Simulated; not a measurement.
# Sb4Zn2, PBE: a self-consistent calculation at fixed positions

Program: an electronic-structure code (development build), plane waves with its own PAW datasets. The cell is a known structure type with other elements put in, then strained and with its atoms displaced. It was generated, and needn't be a real material.

## Input

Lengths are in Å, energies in eV and positions fractional. Keys for the starting density, mixing and convergence are left out.

```yaml
crystal:
  lattice:
    - [4.071463, 0.011293, -0.02715]
    - [0.011293, 4.01284, 0.030019]
    - [-0.055551, 0.061422, 8.424304]
  atoms:
    - { symbol: Sb, position: [0.027774, 0.991364, 0.003303] }
    - { symbol: Sb, position: [0.499458, 0.48288, 0.99813] }
    - { symbol: Sb, position: [0.50155, 0.021952, 0.632105] }
    - { symbol: Sb, position: [0.001373, 0.513321, 0.36263] }
    - { symbol: Zn, position: [0.520367, 0.0092, 0.270999] }
    - { symbol: Zn, position: [0.991355, 0.524489, 0.725701] }
kpoints:
  mp_grid: { grid: [5, 5, 2], shift: [0.5, 0.5, 0.5] }
magnetization:
  spin_polarized: false
scf:
  occupations: { method: fermi_dirac, width: 0.0317 }
  lower_state_search: "off"
hamiltonian:
  pseudopotentials: { kind: paw }
  xc: pbe
basis:
  ecutwfc: 420
```

## Result

- Free energy: -32573.4628 eV per cell, -5428.9105 eV per atom (its zero depends on the PAW datasets)
- Energy extrapolated to zero smearing: -32573.4508 eV per cell
- Valence electrons: 84
- k-points at the start of the run: 25
- Spin: not polarised

Electrons near each atom are the smooth valence density's integral over a sphere (radii in Å: Sb 1.40, Zn 1.40). The spheres may overlap, only waves up to 11 Å⁻¹ are summed, and the values aren't ionic charges.

| Atom | Electrons |
|---|---|
| Sb 1 | 13.20 |
| Sb 2 | 13.20 |
| Sb 3 | 12.93 |
| Sb 4 | 12.94 |
| Zn 5 | 11.15 |
| Zn 6 | 11.13 |

Long-wave Fourier components of the smooth valence density, as its integral over the cell times exp(-iG·r), in electrons:

| h k l | d, Å | Re | Im |
|---|---|---|---|
| 0 0 1 | 8.423 | 6.06 | -0.46 |
| 0 0 2 | 4.212 | 0.65 | -0.68 |
| 1 0 0 | 4.071 | -0.10 | -0.15 |
| 0 1 0 | 4.013 | 0.08 | -0.24 |
| 1 0 -1 | 3.685 | -0.60 | -4.69 |
| 1 0 1 | 3.647 | 0.40 | 0.60 |
| 0 1 1 | 3.643 | -0.22 | -3.66 |
| 0 1 -1 | 3.602 | 0.24 | 3.09 |
| 1 0 -2 | 2.947 | -0.62 | -15.1 |
| 0 1 2 | 2.927 | -0.94 | -14.2 |
| 1 0 2 | 2.908 | -0.71 | 8.90 |
| 0 1 -2 | 2.884 | 1.76 | 11.6 |
| 1 1 0 | 2.866 | -16.1 | 4.29 |
| 1 -1 0 | 2.850 | -16.2 | -5.64 |

This state isn't known to be the ground state.
